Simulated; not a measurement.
# B4Gd2Rh6, PBE +U: a self-consistent calculation at fixed positions

Program: an electronic-structure code (development build), plane waves with its own PAW datasets. The cell matches entry 1510706 of the Crystallography Open Database, at 1.025 times its volume per atom.

## Input

Lengths are in Å, energies in eV and positions fractional. Keys for the starting density, mixing and convergence are left out.

```yaml
crystal:
  lattice:
    - [2.72371384, 4.71761554, 0.0]
    - [8.17114152, -4.71761554, 0.0]
    - [0.0, 0.0, 3.13758929]
  atoms:
    - { symbol: B, position: [0.0, 0.3333, 0.0], spin: 0.0 }
    - { symbol: B, position: [0.5, 0.8333, 0.0], spin: 0.0 }
    - { symbol: B, position: [0.49995, 0.16665, 0.0], spin: 0.0 }
    - { symbol: B, position: [0.99995, 0.66665, 0.0], spin: 0.0 }
    - { symbol: Gd, position: [0.0, 0.0, 0.0], spin: 7.0 }
    - { symbol: Gd, position: [0.5, 0.5, 0.0], spin: 7.0 }
    - { symbol: Rh, position: [0.25, 0.25, 0.5], spin: 1.0 }
    - { symbol: Rh, position: [0.75, 0.75, 0.5], spin: 1.0 }
    - { symbol: Rh, position: [0.0, 0.5, 0.5], spin: 1.0 }
    - { symbol: Rh, position: [0.5, 0.0, 0.5], spin: 1.0 }
    - { symbol: Rh, position: [0.25, 0.75, 0.5], spin: 1.0 }
    - { symbol: Rh, position: [0.75, 0.25, 0.5], spin: 1.0 }
kpoints:
  mp_grid: { grid: [4, 2, 6], shift: [0.5, 0.0, 0.0] }
magnetization:
  spin_polarized: true
scf:
  occupations: { method: cold, width: 0.0356 }
hamiltonian:
  pseudopotentials: { kind: paw }
  xc: pbe
  hubbard:
    projectors: all-electron-ortho-atomic
    sites:
      - { species: Gd, l: f, u_eff: 2.18 }
      - { species: Rh, l: d, u_eff: 1.3 }
basis:
  ecutwfc: 420
```

## Result

- Free energy: -57707.9720 eV per cell, -4808.9977 eV per atom (its zero depends on the PAW datasets)
- Energy extrapolated to zero smearing: -57707.9721 eV per cell
- Valence electrons: 150
- k-points at the start of the run: 16
- Spin: collinear
- Total spin moment of the cell: about 14.1 μB

Electrons near each atom are the smooth valence density's integral over a sphere (radii in Å: B 1.15, Gd 1.40, Rh 1.40). The spheres may overlap, only waves up to 11 Å⁻¹ are summed, and the values aren't ionic charges. The spin moments are the program's own, from other spheres that don't overlap.

| Atom | Electrons | Spin moment, μB |
|---|---|---|
| B 1 | 2.94 | -0.01 |
| B 2 | 2.94 | -0.01 |
| B 3 | 2.94 | -0.01 |
| B 4 | 2.94 | -0.01 |
| Gd 5 | 15.75 | 7.09 |
| Gd 6 | 15.75 | 7.09 |
| Rh 7 | 16.63 | -0.05 |
| Rh 8 | 16.63 | -0.05 |
| Rh 9 | 16.63 | -0.04 |
| Rh 10 | 16.63 | -0.04 |
| Rh 11 | 16.63 | -0.05 |
| Rh 12 | 16.63 | -0.05 |

Long-wave Fourier components of the smooth valence density, as its integral over the cell times exp(-iG·r), in electrons:

| h k l | d, Å | Re | Im |
|---|---|---|---|
| 1 -1 0 | 4.718 | -4.39 | 0.00 |
| 0 2 0 | 4.718 | -4.40 | 0.00 |
| 1 1 0 | 4.718 | -4.39 | 0.00 |
| 0 0 1 | 3.138 | -39.4 | 0.00 |
| 1 -3 0 | 2.724 | 3.47 | 0.00 |
| 2 0 0 | 2.724 | 3.50 | 0.00 |
| 1 3 0 | 2.724 | 3.47 | 0.00 |
| 1 -1 1 | 2.612 | 34.9 | 0.00 |
| 1 -1 -1 | 2.612 | 34.9 | 0.00 |
| 0 2 1 | 2.612 | 34.9 | 0.00 |
| 0 2 -1 | 2.612 | 34.9 | 0.00 |
| 1 1 1 | 2.612 | 34.9 | 0.00 |
| 1 1 -1 | 2.612 | 34.9 | 0.00 |
| 2 -2 0 | 2.359 | 64.7 | 0.00 |

This state isn't known to be the ground state.
